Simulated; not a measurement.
# S2Ag2Cu2, B3LYP: a self-consistent calculation at fixed positions

Program: an electronic-structure code (development build), plane waves with its own PAW datasets. The cell matches entry 8103391 of the Crystallography Open Database, at 0.983 times its volume per atom.

## Input

Lengths are in Å, energies in eV and positions fractional. Keys for the starting density, mixing and convergence are left out.

```yaml
crystal:
  lattice:
    - [2.0181094, 3.31049473, 0.0]
    - [2.0181094, -3.31049473, 0.0]
    - [0.0, 0.0, -7.94319907]
  atoms:
    - { symbol: S, position: [0.8, 0.2, 0.75] }
    - { symbol: S, position: [0.2, 0.8, 0.25] }
    - { symbol: Ag, position: [0.0, 0.0, 0.0] }
    - { symbol: Ag, position: [0.0, 0.0, 0.5] }
    - { symbol: Cu, position: [0.46, 0.54, 0.75], spin: 1.0 }
    - { symbol: Cu, position: [0.54, 0.46, 0.25], spin: 1.0 }
kpoints:
  mp_grid: { grid: [3, 3, 1], shift: [0, 0, 0] }
magnetization:
  spin_polarized: true
scf:
  occupations: { method: fermi_dirac }
hamiltonian:
  pseudopotentials: { kind: paw }
  xc: b3lyp
basis:
  ecutwfc: 420
```

## Result

The hybrid ran on the mesh above. Its free energy and density were then corrected to a 5×5×3 mesh, by adding the change that a BLYP run showed between the two meshes.

- Free energy: -30286.8970 eV per cell, -5047.8162 eV per atom (its zero depends on the PAW datasets)
- Valence electrons: 88
- k-points at the start of the run: 4
- Spin: collinear, with every site's spin moment under 0.01 μB

Electrons near each atom are the smooth valence density's integral over a sphere (radii in Å: S 1.32, Ag 1.40, Cu 1.40). The spheres may overlap, only waves up to 11 Å⁻¹ are summed, and the values aren't ionic charges.

| Atom | Electrons |
|---|---|
| S 1 | 5.62 |
| S 2 | 5.62 |
| Ag 3 | 18.11 |
| Ag 4 | 18.11 |
| Cu 5 | 18.79 |
| Cu 6 | 18.79 |

Long-wave Fourier components of the smooth valence density, as its integral over the cell times exp(-iG·r), in electrons:

| h k l | d, Å | Re | Im |
|---|---|---|---|
| 0 0 2 | 3.972 | -10.3 | 0.00 |
| 0 1 0 | 3.446 | -0.28 | 0.00 |
| 1 0 0 | 3.446 | -0.28 | 0.00 |
| 1 -1 0 | 3.311 | 48.7 | 0.00 |
| 0 1 1 | 3.162 | -1.98 | 0.00 |
| 0 1 -1 | 3.162 | 1.98 | 0.00 |
| 1 0 1 | 3.162 | 1.98 | 0.00 |
| 1 0 -1 | 3.162 | -1.98 | 0.00 |
| 1 -1 1 | 3.056 | -17.4 | 0.00 |
| 1 -1 -1 | 3.056 | 17.4 | 0.00 |
| 0 1 2 | 2.603 | 47.8 | 0.00 |
| 0 1 -2 | 2.603 | 47.8 | 0.00 |
| 1 0 2 | 2.603 | 47.8 | 0.00 |
| 1 0 -2 | 2.603 | 47.8 | 0.00 |

This state isn't known to be the ground state.
